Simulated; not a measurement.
# Be4Te4, r2SCAN: a self-consistent calculation at fixed positions

Program: an electronic-structure code (development build), plane waves with its own PAW datasets. The cell is strained, with displaced atoms. It was generated, and needn't be a real material.

## Input

Lengths are in Å, energies in eV and positions fractional. Keys for the starting density, mixing and convergence are left out.

```yaml
crystal:
  lattice:
    - [-5.539021, -0.028591, 0.021275]
    - [-0.021275, 0.004672, 5.466252]
    - [2.787464, 5.509905, 2.72716]
  atoms:
    - { symbol: Be, position: [0.98358, 0.997016, 5.3e-05] }
    - { symbol: Be, position: [0.493566, 0.499143, 0.993795] }
    - { symbol: Be, position: [0.752678, 0.753564, 0.497689] }
    - { symbol: Be, position: [0.259621, 0.23527, 0.496861] }
    - { symbol: Te, position: [0.882742, 0.122195, 0.250269] }
    - { symbol: Te, position: [0.382494, 0.62086, 0.260437] }
    - { symbol: Te, position: [0.621568, 0.869411, 0.759932] }
    - { symbol: Te, position: [0.11384, 0.363041, 0.760747] }
kpoints:
  mp_grid: { grid: [4, 4, 4], shift: [0.5, 0.0, 0.0] }
magnetization:
  spin_polarized: false
scf:
  occupations: { method: fermi_dirac }
  lower_state_search: "off"
hamiltonian:
  pseudopotentials: { kind: paw }
  xc: r2scan
basis:
  ecutwfc: 500
```

## Result

- Free energy: -28355.9002 eV per cell, -3544.4875 eV per atom (its zero depends on the PAW datasets)
- Energy extrapolated to zero smearing: -28355.9002 eV per cell
- Valence electrons: 72
- k-points at the start of the run: 32
- Spin: not polarised

Electrons near each atom are the smooth valence density's integral over a sphere (radii in Å: Be 1.31, Te 1.40). The spheres may overlap, only waves up to 11 Å⁻¹ are summed, and the values aren't ionic charges.

| Atom | Electrons |
|---|---|
| Be 1 | 2.18 |
| Be 2 | 2.05 |
| Be 3 | 2.06 |
| Be 4 | 2.08 |
| Te 5 | 14.39 |
| Te 6 | 14.35 |
| Te 7 | 14.41 |
| Te 8 | 14.35 |

Long-wave Fourier components of the smooth valence density, as its integral over the cell times exp(-iG·r), in electrons:

| h k l | d, Å | Re | Im |
|---|---|---|---|
| 0 0 1 | 5.493 | 0.84 | -0.02 |
| 1 0 -1 | 4.966 | 1.20 | 0.27 |
| 1 0 0 | 4.925 | 0.39 | 0.51 |
| 0 1 1 | 4.897 | 0.69 | -0.24 |
| 0 1 0 | 4.890 | 0.44 | -0.40 |
| 1 1 0 | 3.906 | 0.13 | -2.73 |
| 1 -1 -1 | 3.876 | 0.01 | 2.34 |
| 1 1 -1 | 3.192 | -0.77 | 39.5 |
| 1 -1 -2 | 3.179 | 4.96 | -39.5 |
| 1 1 1 | 3.174 | 2.16 | -39.4 |
| 1 -1 0 | 3.154 | 4.13 | 39.3 |
| 1 0 -2 | 3.069 | -1.24 | 0.47 |
| 0 1 2 | 3.045 | -0.94 | -0.59 |
| 1 0 1 | 3.040 | 0.21 | 0.69 |

This state isn't known to be the ground state.
